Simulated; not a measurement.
# TiBr2, HSE06: a self-consistent calculation at fixed positions

Program: an electronic-structure code (development build), plane waves with its own PAW datasets. The cell is a known structure type with other elements put in, at an estimated volume. It was generated, and needn't be a real material.

## Input

Lengths are in Å, energies in eV and positions fractional. Keys for the starting density, mixing and convergence are left out.

```yaml
crystal:
  lattice:
    - [3.818841, 0.0, 0.0]
    - [-1.909421, 3.307216, 0.0]
    - [0.0, -2.204807, 6.228203]
  atoms:
    - { symbol: Ti, position: [0.0, 0.0, 0.0], spin: 1.0 }
    - { symbol: Br, position: [0.25, 0.5, 0.75] }
    - { symbol: Br, position: [0.75, 0.5, 0.25] }
kpoints:
  mp_grid: { grid: [6, 6, 3], shift: [0, 0, 0] }
magnetization:
  spin_polarized: true
scf:
  occupations: { method: methfessel_paxton, width: 0.1326 }
hamiltonian:
  pseudopotentials: { kind: paw }
  xc: hse06
basis:
  ecutwfc: 420
```

## Result

- Free energy: -8073.3387 eV per cell, -2691.1129 eV per atom (its zero depends on the PAW datasets)
- Energy extrapolated to zero smearing: -8073.3387 eV per cell
- Valence electrons: 26
- k-points at the start of the run: 34
- Spin: collinear
- Total spin moment of the cell: about 2.0 μB

Electrons near each atom are the smooth valence density's integral over a sphere (radii in Å: Ti 1.40, Br 1.40). The spheres may overlap, only waves up to 11 Å⁻¹ are summed, and the values aren't ionic charges. The spin moments are the program's own, from other spheres that don't overlap.

| Atom | Electrons | Spin moment, μB |
|---|---|---|
| Ti 1 | 10.69 | 1.62 |
| Br 2 | 6.17 | 0.00 |
| Br 3 | 6.17 | 0.00 |

Long-wave Fourier components of the smooth valence density, as its integral over the cell times exp(-iG·r), in electrons:

| h k l | d, Å | Re | Im |
|---|---|---|---|
| 0 0 1 | 6.228 | 10.4 | 0.00 |
| 0 1 -1 | 3.257 | 7.69 | 0.00 |
| 1 -1 0 | 3.257 | 7.69 | 0.00 |
| 1 0 0 | 3.257 | 7.69 | 0.00 |
| 0 1 0 | 3.118 | 1.36 | 0.00 |
| 1 -1 1 | 3.118 | 1.36 | 0.00 |
| 1 0 -1 | 3.118 | 1.36 | 0.00 |
| 0 0 2 | 3.114 | 1.47 | 0.00 |
| 0 1 -2 | 2.699 | 11.3 | 0.00 |
| 1 -1 -1 | 2.699 | 11.3 | 0.00 |
| 1 0 1 | 2.699 | 11.3 | 0.00 |
| 0 1 1 | 2.477 | 6.21 | 0.00 |
| 1 0 -2 | 2.477 | 6.21 | 0.00 |
| 1 -1 2 | 2.477 | 6.21 | 0.00 |

This state isn't known to be the ground state.
